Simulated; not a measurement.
# Dy2Eu2Cu2S2, r2SCAN: a self-consistent calculation at fixed positions

Program: an electronic-structure code (development build), plane waves with its own PAW datasets. The cell is a known structure type with other elements put in, at an estimated volume. It was generated, and needn't be a real material.

## Input

Lengths are in Å, energies in eV and positions fractional. Keys for the starting density, mixing and convergence are left out.

```yaml
crystal:
  lattice:
    - [4.27172, 0.0, 0.0]
    - [0.0, 4.27172, 0.0]
    - [0.0, 0.0, 9.348242]
  atoms:
    - { symbol: Dy, position: [0.25, 0.75, 0.5] }
    - { symbol: Dy, position: [0.75, 0.25, 0.5] }
    - { symbol: Eu, position: [0.25, 0.25, 0.1708] }
    - { symbol: Eu, position: [0.75, 0.75, 0.8292] }
    - { symbol: Cu, position: [0.25, 0.75, 0.0] }
    - { symbol: Cu, position: [0.75, 0.25, 0.0] }
    - { symbol: S, position: [0.25, 0.25, 0.6646] }
    - { symbol: S, position: [0.75, 0.75, 0.3354] }
kpoints:
  mp_grid: { grid: [4, 4, 2], shift: [0.0, 0.0, 0.0] }
magnetization:
  spin_polarized: false
scf:
  occupations: { method: fermi_dirac }
  lower_state_search: standard
hamiltonian:
  pseudopotentials: { kind: paw }
  xc: r2scan
basis:
  ecutwfc: 500
```

## Result

- Free energy: -53850.9607 eV per cell, -6731.3701 eV per atom (its zero depends on the PAW datasets)
- Energy extrapolated to zero smearing: -53850.5669 eV per cell
- Valence electrons: 124
- k-points at the start of the run: 20 (the crystal's symmetry wasn't imposed)
- Spin: not polarised

Electrons near each atom are the smooth valence density's integral over a sphere (radii in Å: Dy 1.40, Eu 1.40, Cu 1.40, S 1.32). The spheres may overlap, only waves up to 11 Å⁻¹ are summed, and the values aren't ionic charges.

| Atom | Electrons |
|---|---|
| Dy 1 | 18.22 |
| Dy 2 | 18.22 |
| Eu 3 | 14.88 |
| Eu 4 | 14.88 |
| Cu 5 | 18.64 |
| Cu 6 | 18.64 |
| S 7 | 5.54 |
| S 8 | 5.54 |

Long-wave Fourier components of the smooth valence density, as its integral over the cell times exp(-iG·r), in electrons:

| h k l | d, Å | Re | Im |
|---|---|---|---|
| 0 0 1 | 9.348 | 8.61 | 0.00 |
| 0 0 2 | 4.674 | 48.1 | 0.00 |
| 0 1 1 | 3.885 | -14.1 | 0.00 |
| 0 1 -1 | 3.885 | 14.1 | 0.00 |
| 1 0 1 | 3.885 | -14.1 | 0.00 |
| 1 0 -1 | 3.885 | 14.1 | 0.00 |
| 0 1 2 | 3.153 | -21.8 | 0.00 |
| 0 1 -2 | 3.153 | 21.8 | 0.00 |
| 1 0 2 | 3.153 | -21.8 | 0.00 |
| 1 0 -2 | 3.153 | 21.8 | 0.00 |
| 0 0 3 | 3.116 | -10.4 | 0.00 |
| 1 1 0 | 3.021 | 29.6 | 0.00 |
| 1 -1 0 | 3.021 | -29.6 | 0.00 |
| 1 1 1 | 2.874 | -2.19 | 0.00 |

This state isn't known to be the ground state.
